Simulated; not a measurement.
# RuTm, PBE: a self-consistent calculation at fixed positions

Program: an electronic-structure code (development build), plane waves with its own PAW datasets. The cell is a known structure type with other elements put in, at an estimated volume. It was generated, and needn't be a real material.

## Input

Lengths are in Å, energies in eV and positions fractional. Keys for the starting density, mixing and convergence are left out.

```yaml
crystal:
  lattice:
    - [3.336667, 0.0, 0.0]
    - [0.0, 3.336667, 0.0]
    - [0.0, 0.0, 3.336667]
  atoms:
    - { symbol: Ru, position: [0.0, 0.0, 0.0] }
    - { symbol: Tm, position: [0.5, 0.5, 0.5] }
kpoints:
  mp_grid: { grid: [5, 5, 5], shift: [0.5, 0.5, 0.5] }
magnetization:
  spin_polarized: false
scf:
  occupations: { method: fermi_dirac }
  lower_state_search: "off"
hamiltonian:
  pseudopotentials: { kind: paw }
  xc: pbe
basis:
  ecutwfc: 420
```

## Result

- Free energy: -18790.1991 eV per cell, -9395.0995 eV per atom (its zero depends on the PAW datasets)
- Energy extrapolated to zero smearing: -18790.0197 eV per cell
- Valence electrons: 39
- k-points at the start of the run: 10
- Spin: not polarised

Electrons near each atom are the smooth valence density's integral over a sphere (radii in Å: Ru 1.40, Tm 1.40). The spheres may overlap, only waves up to 11 Å⁻¹ are summed, and the values aren't ionic charges.

| Atom | Electrons |
|---|---|
| Ru 1 | 15.13 |
| Tm 2 | 21.16 |

Long-wave Fourier components of the smooth valence density, as its integral over the cell times exp(-iG·r), in electrons:

| h k l | d, Å | Re | Im |
|---|---|---|---|
| 0 0 1 | 3.337 | -6.10 | 0.00 |
| 0 1 0 | 3.337 | -6.10 | 0.00 |
| 1 0 0 | 3.337 | -6.10 | 0.00 |
| 0 1 1 | 2.359 | 20.8 | 0.00 |
| 0 1 -1 | 2.359 | 20.8 | 0.00 |
| 1 0 1 | 2.359 | 20.8 | 0.00 |
| 1 0 -1 | 2.359 | 20.8 | 0.00 |
| 1 1 0 | 2.359 | 20.8 | 0.00 |
| 1 -1 0 | 2.359 | 20.8 | 0.00 |
| 1 1 1 | 1.926 | -5.75 | 0.00 |
| 1 1 -1 | 1.926 | -5.75 | 0.00 |
| 1 -1 1 | 1.926 | -5.75 | 0.00 |
| 1 -1 -1 | 1.926 | -5.75 | 0.00 |
| 0 0 2 | 1.668 | 13.4 | 0.00 |

This state isn't known to be the ground state.
